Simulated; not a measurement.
# CdTiO3NiMn3N, a composed functional: a self-consistent calculation at fixed positions

Program: an electronic-structure code (development build), plane waves with its own PAW datasets. The cell is a stack of two films. It was generated, and needn't be a real material.

## Input

Lengths are in Å, energies in eV and positions fractional. Keys for the starting density, mixing and convergence are left out.

```yaml
crystal:
  lattice:
    - [3.848844, -0.010467, -0.011215]
    - [-0.010467, 3.906344, 0.003142]
    - [-0.024099, 0.006751, 8.312437]
  atoms:
    - { symbol: Cd, position: [0.610642, 0.379557, 0.330731], spin: 0.0 }
    - { symbol: Ti, position: [0.131915, 0.847812, 0.087338], spin: 1.0 }
    - { symbol: O, position: [0.610626, 0.379708, 0.098354], spin: 0.0 }
    - { symbol: O, position: [0.084918, 0.33838, 0.321879], spin: 0.0 }
    - { symbol: O, position: [0.636402, 0.816579, 0.331151], spin: 0.0 }
    - { symbol: Ni, position: [0.304195, 0.691085, 0.842844], spin: 2.0 }
    - { symbol: Mn, position: [0.283607, 0.198263, 0.590432], spin: 4.5 }
    - { symbol: Mn, position: [0.783106, 0.71482, 0.595445], spin: 4.5 }
    - { symbol: Mn, position: [0.775638, 0.210922, 0.833875], spin: 4.5 }
    - { symbol: "N", position: [0.797741, 0.23088, 0.621798], spin: 0.0 }
kpoints:
  mp_grid: { grid: [5, 5, 2], shift: [0.5, 0.0, 0.5] }
magnetization:
  spin_polarized: true
scf:
  occupations: { method: fermi_dirac }
hamiltonian:
  pseudopotentials: { kind: paw }
  xc:
    exchange: { pbe: { weight: 1.0, kappa: 1.007, mu: 0.2339 } }
    correlation: pbe
basis:
  ecutwfc: 420
```

## Result

- Free energy: -30424.9761 eV per cell, -3042.4976 eV per atom (its zero depends on the PAW datasets)
- Energy extrapolated to zero smearing: -30424.8740 eV per cell
- Valence electrons: 118
- k-points at the start of the run: 25
- Spin: collinear
- Total spin moment of the cell: about 2.3 μB

Electrons near each atom are the smooth valence density's integral over a sphere (radii in Å: Cd 1.40, Ti 1.40, O 0.95, Ni 1.38, Mn 1.40, N 1.02). The spheres may overlap, only waves up to 11 Å⁻¹ are summed, and the values aren't ionic charges. The spin moments are the program's own, from other spheres that don't overlap.

| Atom | Electrons | Spin moment, μB |
|---|---|---|
| Cd 1 | 20.48 | 0.00 |
| Ti 2 | 10.47 | -0.70 |
| O 3 | 5.57 | 0.02 |
| O 4 | 5.73 | -0.02 |
| O 5 | 5.81 | 0.02 |
| Ni 6 | 17.57 | 0.27 |
| Mn 7 | 14.76 | -2.83 |
| Mn 8 | 14.74 | 2.81 |
| Mn 9 | 14.75 | 2.46 |
| N 10 | 5.24 | -0.02 |

Long-wave Fourier components of the smooth valence density, as its integral over the cell times exp(-iG·r), in electrons:

| h k l | d, Å | Re | Im |
|---|---|---|---|
| 0 0 1 | 8.312 | -10.8 | 9.74 |
| 0 0 2 | 4.156 | -11.0 | 7.74 |
| 0 1 0 | 3.906 | -11.5 | -7.75 |
| 1 0 0 | 3.849 | -10.9 | 9.22 |
| 0 1 1 | 3.538 | -3.35 | 20.6 |
| 0 1 -1 | 3.533 | 10.6 | 3.67 |
| 1 0 -1 | 3.500 | -2.64 | -18.7 |
| 1 0 1 | 3.485 | 11.3 | -5.65 |
| 0 1 2 | 2.849 | 11.0 | -6.36 |
| 0 1 -2 | 2.844 | 3.87 | 18.2 |
| 1 0 -2 | 2.832 | 9.93 | 5.88 |
| 1 0 2 | 2.816 | 2.59 | -18.9 |
| 0 0 3 | 2.771 | 2.53 | 15.1 |
| 1 -1 0 | 2.749 | -2.15 | -10.7 |

This state isn't known to be the ground state.
